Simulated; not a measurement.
# Pb2Si4Al4, PBE: a self-consistent calculation at fixed positions

Program: an electronic-structure code (development build), plane waves with its own PAW datasets. The cell is a known structure type with other elements put in, then strained and with its atoms displaced. It was generated, and needn't be a real material.

## Input

Lengths are in Å, energies in eV and positions fractional. Keys for the starting density, mixing and convergence are left out.

```yaml
crystal:
  lattice:
    - [6.878267, 0.086442, -0.005723]
    - [0.086442, 7.382285, -0.133941]
    - [-0.002787, -0.065227, 3.478136]
  atoms:
    - { symbol: Pb, position: [0.986257, 0.984144, 0.016292], spin: 0.1 }
    - { symbol: Pb, position: [0.487604, 0.522834, 0.952688], spin: 0.1 }
    - { symbol: Si, position: [0.369004, 0.880127, 0.955871], spin: 0.1 }
    - { symbol: Si, position: [0.119465, 0.406742, 0.025187], spin: 0.1 }
    - { symbol: Si, position: [0.65425, 0.132548, 0.101808], spin: 0.1 }
    - { symbol: Si, position: [0.879522, 0.614803, 0.933604], spin: 0.1 }
    - { symbol: Al, position: [0.181627, 0.688205, 0.517836], spin: 0.1 }
    - { symbol: Al, position: [0.320085, 0.18077, 0.491295], spin: 0.1 }
    - { symbol: Al, position: [0.83166, 0.296408, 0.514865], spin: 0.1 }
    - { symbol: Al, position: [0.671503, 0.795712, 0.446666], spin: 0.1 }
kpoints:
  mp_grid: { grid: [3, 3, 5], shift: [0.5, 0.5, 0.5] }
magnetization:
  spin_polarized: true
scf:
  occupations: { method: fermi_dirac, width: 0.0345 }
hamiltonian:
  pseudopotentials: { kind: paw }
  xc: pbe
basis:
  ecutwfc: 420
total_charge: 1.0
```

## Result

- Free energy: -28510.7620 eV per cell, -2851.0762 eV per atom (its zero depends on the PAW datasets)
- Energy extrapolated to zero smearing: -28510.7549 eV per cell
- Valence electrons: 55
- k-points at the start of the run: 23
- Spin: collinear, with every site's spin moment under 0.01 μB

Electrons near each atom are the smooth valence density's integral over a sphere (radii in Å: Pb 1.40, Si 1.40, Al 1.40). The spheres may overlap, only waves up to 11 Å⁻¹ are summed, and the values aren't ionic charges.

| Atom | Electrons |
|---|---|
| Pb 1 | 12.19 |
| Pb 2 | 12.17 |
| Si 3 | 3.33 |
| Si 4 | 3.41 |
| Si 5 | 3.42 |
| Si 6 | 3.48 |
| Al 7 | 2.16 |
| Al 8 | 1.87 |
| Al 9 | 2.17 |
| Al 10 | 2.04 |

Long-wave Fourier components of the smooth valence density, as its integral over the cell times exp(-iG·r), in electrons:

| h k l | d, Å | Re | Im |
|---|---|---|---|
| 0 1 0 | 7.377 | -0.44 | 3.23 |
| 1 0 0 | 6.877 | 0.68 | 0.29 |
| 1 1 0 | 5.092 | 16.1 | 1.25 |
| 1 -1 0 | 4.970 | 14.4 | 2.53 |
| 0 2 0 | 3.688 | 15.3 | -1.28 |
| 0 0 1 | 3.476 | 19.1 | 1.36 |
| 2 0 0 | 3.438 | 14.4 | 2.88 |
| 1 2 0 | 3.284 | 2.74 | 3.16 |
| 1 -2 0 | 3.218 | -1.33 | -4.15 |
| 0 1 -1 | 3.190 | 1.36 | 5.73 |
| 2 1 0 | 3.146 | -2.22 | 2.55 |
| 1 0 -1 | 3.104 | -0.18 | 2.53 |
| 1 0 1 | 3.101 | 1.47 | -2.45 |
| 0 1 1 | 3.101 | -1.35 | -1.59 |

This state isn't known to be the ground state.
